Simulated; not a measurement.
# La2As2Li2, a composed functional: a self-consistent calculation at fixed positions

Program: an electronic-structure code (development build), plane waves with its own PAW datasets. The cell is a known structure type with other elements put in, at an estimated volume. It was generated, and needn't be a real material.

## Input

Lengths are in Å, energies in eV and positions fractional. Keys for the starting density, mixing and convergence are left out.

```yaml
crystal:
  lattice:
    - [4.686633, 0.0, 0.0]
    - [-2.343317, 4.058748, 0.0]
    - [0.0, 0.0, 8.624661]
  atoms:
    - { symbol: La, position: [0.0, 0.0, 0.0] }
    - { symbol: La, position: [0.0, 0.0, 0.5] }
    - { symbol: As, position: [0.6667, 0.3333, 0.25] }
    - { symbol: As, position: [0.3334, 0.6667, 0.75] }
    - { symbol: Li, position: [0.3333, 0.6667, 0.25] }
    - { symbol: Li, position: [0.6666, 0.3333, 0.75] }
kpoints:
  mp_grid: { grid: [5, 5, 2], shift: [0.0, 0.0, 0.5] }
magnetization:
  spin_polarized: false
scf:
  occupations: { method: fermi_dirac }
  lower_state_search: "off"
hamiltonian:
  pseudopotentials: { kind: paw }
  xc: { exchange: slater, correlation: lda }
basis:
  ecutwfc: 420
```

## Result

- Free energy: -22107.8221 eV per cell, -3684.6370 eV per atom (its zero depends on the PAW datasets)
- Energy extrapolated to zero smearing: -22107.7281 eV per cell
- Valence electrons: 58
- k-points at the start of the run: 9
- Spin: not polarised

Electrons near each atom are the smooth valence density's integral over a sphere (radii in Å: La 1.40, As 1.40, Li 1.40). The spheres may overlap, only waves up to 11 Å⁻¹ are summed, and the values aren't ionic charges.

| Atom | Electrons |
|---|---|
| La 1 | 8.09 |
| La 2 | 8.09 |
| As 3 | 13.94 |
| As 4 | 13.94 |
| Li 5 | 2.69 |
| Li 6 | 2.69 |

Long-wave Fourier components of the smooth valence density, as its integral over the cell times exp(-iG·r), in electrons:

| h k l | d, Å | Re | Im |
|---|---|---|---|
| 0 0 2 | 4.312 | -16.3 | 0.00 |
| 0 1 0 | 4.059 | -2.14 | 0.00 |
| 1 0 0 | 4.059 | -2.15 | 0.00 |
| 1 -1 0 | 4.059 | -2.15 | 0.00 |
| 0 1 1 | 3.672 | -16.2 | 0.00 |
| 0 1 -1 | 3.672 | 16.2 | 0.00 |
| 1 0 1 | 3.672 | 16.2 | -0.01 |
| 1 0 -1 | 3.672 | -16.2 | 0.01 |
| 1 -1 1 | 3.672 | -16.2 | 0.01 |
| 1 -1 -1 | 3.672 | 16.2 | -0.01 |
| 0 1 2 | 2.956 | 19.5 | 0.00 |
| 0 1 -2 | 2.956 | 19.5 | 0.00 |
| 1 0 2 | 2.956 | 19.5 | 0.00 |
| 1 0 -2 | 2.956 | 19.5 | 0.00 |

This state isn't known to be the ground state.
